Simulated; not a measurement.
# NiS, r2SCAN with spin-orbit coupling: a self-consistent calculation at fixed positions

Program: an electronic-structure code (development build), plane waves with its own PAW datasets. The cell is a known structure type with other elements put in, at an estimated volume. It was generated, and needn't be a real material.

## Input

Lengths are in Å, energies in eV and positions fractional. Keys for the starting density, mixing and convergence are left out.

```yaml
crystal:
  lattice:
    - [0.0, 2.575406, 2.575406]
    - [2.575406, 0.0, 2.575406]
    - [2.575406, 2.575406, 0.0]
  atoms:
    - { symbol: Ni, position: [0.0, 0.0, 0.0], spin: 2, spin_axis: [0.0, 0.70711, 0.70711] }
    - { symbol: S, position: [0.25, 0.25, 0.25] }
kpoints:
  mp_grid: { grid: [6, 6, 6], shift: [0.0, 0.0, 0.0] }
magnetization:
  noncollinear: true
  spin_orbit: true
scf:
  occupations: { method: fermi_dirac }
hamiltonian:
  pseudopotentials: { kind: paw_fr }
  xc: r2scan
basis:
  ecutwfc: 500
```

## Result

- Free energy: -6750.0624 eV per cell, -3375.0312 eV per atom (its zero depends on the PAW datasets)
- Energy extrapolated to zero smearing: -6750.0282 eV per cell
- Valence electrons: 24
- k-points at the start of the run: 75
- Spin: spinor wavefunctions
- Total spin moment of the cell: about (0.0, 0.5, 0.5) μB

Electrons near each atom are the smooth valence density's integral over a sphere (radii in Å: Ni 1.38, S 1.32). The spheres may overlap, only waves up to 11 Å⁻¹ are summed, and the values aren't ionic charges. The spin moments are the program's own, under a smooth weight round each atom that overlaps its neighbours', so an atom can show some of a neighbour's spin and they needn't add up to the total.

| Atom | Electrons | Spin moment (x, y, z), μB |
|---|---|---|
| Ni 1 | 17.81 | 0.00, 0.41, 0.41 |
| S 2 | 5.54 | 0.00, 0.09, 0.09 |

Long-wave Fourier components of the smooth valence density, as the integral over the cell of the density times exp(-iG·r), in electrons:

| h k l | d, Å | Re | Im |
|---|---|---|---|
| 0 0 1 | 2.974 | 13.5 | -2.54 |
| 0 1 0 | 2.974 | 13.5 | -2.54 |
| 1 0 0 | 2.974 | 13.5 | -2.54 |
| 1 1 1 | 2.974 | 13.5 | 2.54 |
| 0 1 1 | 2.575 | 10.6 | 0.00 |
| 1 0 1 | 2.575 | 10.6 | 0.00 |
| 1 1 0 | 2.575 | 10.6 | 0.00 |
| 0 1 -1 | 1.821 | 10.1 | 0.00 |
| 1 0 -1 | 1.821 | 10.1 | 0.00 |
| 1 1 2 | 1.821 | 10.1 | 0.00 |
| 1 -1 0 | 1.821 | 10.1 | 0.00 |
| 1 2 1 | 1.821 | 10.1 | 0.00 |
| 2 1 1 | 1.821 | 10.1 | 0.00 |
| 0 1 2 | 1.553 | 8.16 | 0.00 |

This state isn't known to be the ground state.
